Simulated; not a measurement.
# C2Sb, r2SCAN: a self-consistent calculation at fixed positions

Program: an electronic-structure code (development build), plane waves with its own PAW datasets. The cell is a known structure type with other elements put in, at an estimated volume. It was generated, and needn't be a real material.

## Input

Lengths are in Å, energies in eV and positions fractional. Keys for the starting density, mixing and convergence are left out.

```yaml
crystal:
  lattice:
    - [0.0, 3.74592, 0.0]
    - [3.74592, 0.0, 0.0]
    - [1.87296, 1.87296, -3.160302]
  atoms:
    - { symbol: C, position: [0.396, 0.396, 0.208] }
    - { symbol: C, position: [0.604, 0.604, 0.792] }
    - { symbol: Sb, position: [0.0, 0.0, 0.0] }
kpoints:
  mp_grid: { grid: [6, 6, 6], shift: [0.0, 0.0, 0.5] }
magnetization:
  spin_polarized: false
scf:
  occupations: { method: fermi_dirac }
  lower_state_search: "off"
hamiltonian:
  pseudopotentials: { kind: paw }
  xc: r2scan
basis:
  ecutwfc: 500
```

## Result

- Free energy: -6996.5356 eV per cell, -2332.1785 eV per atom (its zero depends on the PAW datasets)
- Energy extrapolated to zero smearing: -6996.5026 eV per cell
- Valence electrons: 23
- k-points at the start of the run: 28
- Spin: not polarised

Electrons near each atom are the smooth valence density's integral over a sphere (radii in Å: C 1.06, Sb 1.40). The spheres may overlap, only waves up to 11 Å⁻¹ are summed, and the values aren't ionic charges.

| Atom | Electrons |
|---|---|
| C 1 | 4.06 |
| C 2 | 4.06 |
| Sb 3 | 12.86 |

Long-wave Fourier components of the smooth valence density, as its integral over the cell times exp(-iG·r), in electrons:

| h k l | d, Å | Re | Im |
|---|---|---|---|
| 0 1 0 | 3.223 | 5.36 | 0.00 |
| 0 1 1 | 3.223 | 5.36 | 0.00 |
| 1 0 0 | 3.223 | 5.36 | 0.00 |
| 1 0 1 | 3.223 | 5.36 | 0.00 |
| 0 0 1 | 3.160 | 10.3 | 0.00 |
| 1 1 1 | 2.649 | 11.9 | 0.00 |
| 1 -1 0 | 2.649 | 11.9 | 0.00 |
| 1 1 0 | 2.030 | 6.62 | 0.00 |
| 1 1 2 | 2.030 | 6.62 | 0.00 |
| 1 -1 1 | 2.030 | 6.62 | 0.00 |
| 1 -1 -1 | 2.030 | 6.62 | 0.00 |
| 0 2 1 | 1.873 | 7.50 | 0.00 |
| 2 0 1 | 1.873 | 7.50 | 0.00 |
| 0 1 2 | 1.836 | 5.90 | 0.00 |

This state isn't known to be the ground state.
